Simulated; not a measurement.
# HfNi2Ga, PBE: a self-consistent calculation at fixed positions

Program: an electronic-structure code (development build), plane waves with its own PAW datasets. The cell is a crystal's, with a point defect. It was generated, and needn't be a real material.

## Input

Lengths are in Å, energies in eV and positions fractional. Keys for the starting density, mixing and convergence are left out.

```yaml
crystal:
  lattice:
    - [-0.006383, 3.041971, 3.034406]
    - [3.003271, -0.004283, 3.032306]
    - [3.048531, 3.085131, -0.049543]
  atoms:
    - { symbol: Hf, position: [0.984838, 0.007661, 0.033242] }
    - { symbol: Ni, position: [0.268078, 0.22185, 0.191132] }
    - { symbol: Ni, position: [0.72767, 0.744004, 0.756246] }
    - { symbol: Ga, position: [0.508854, 0.568983, 0.506305] }
kpoints:
  mp_grid: { grid: [5, 5, 5], shift: [0.5, 0.5, 0.5] }
magnetization:
  spin_polarized: false
scf:
  occupations: { method: fermi_dirac }
  lower_state_search: "off"
hamiltonian:
  pseudopotentials: { kind: paw }
  xc: pbe
basis:
  ecutwfc: 420
```

## Result

- Free energy: -31185.1676 eV per cell, -7796.2919 eV per atom (its zero depends on the PAW datasets)
- Energy extrapolated to zero smearing: -31185.1223 eV per cell
- Valence electrons: 75
- k-points at the start of the run: 63
- Spin: not polarised

Electrons near each atom are the smooth valence density's integral over a sphere (radii in Å: Hf 1.40, Ni 1.38, Ga 1.40). The spheres may overlap, only waves up to 11 Å⁻¹ are summed, and the values aren't ionic charges.

| Atom | Electrons |
|---|---|
| Hf 1 | 24.27 |
| Ni 2 | 18.00 |
| Ni 3 | 17.90 |
| Ga 4 | 12.40 |

Long-wave Fourier components of the smooth valence density, as the integral over the cell of the density times exp(-iG·r), in electrons:

| h k l | d, Å | Re | Im |
|---|---|---|---|
| 0 0 1 | 3.576 | 14.8 | -2.63 |
| 1 0 0 | 3.510 | 5.44 | 2.32 |
| 0 1 0 | 3.506 | 12.1 | 3.45 |
| 1 1 1 | 3.499 | 6.21 | 0.67 |
| 1 0 1 | 3.065 | -0.37 | -7.81 |
| 1 1 0 | 3.058 | -1.62 | -6.84 |
| 0 1 1 | 3.029 | -0.33 | -15.8 |
| 0 1 -1 | 2.182 | 42.1 | -1.98 |
| 1 0 -1 | 2.170 | 40.9 | 0.65 |
| 1 1 2 | 2.168 | 37.3 | 0.42 |
| 2 1 1 | 2.148 | 40.2 | 1.66 |
| 1 -1 0 | 2.141 | 41.2 | 2.52 |
| 1 2 1 | 2.134 | 36.7 | -0.38 |
| 1 0 2 | 1.863 | -1.03 | -4.48 |

This state isn't known to be the ground state. Spin polarisation was switched off, and a magnetic state may lie much lower.
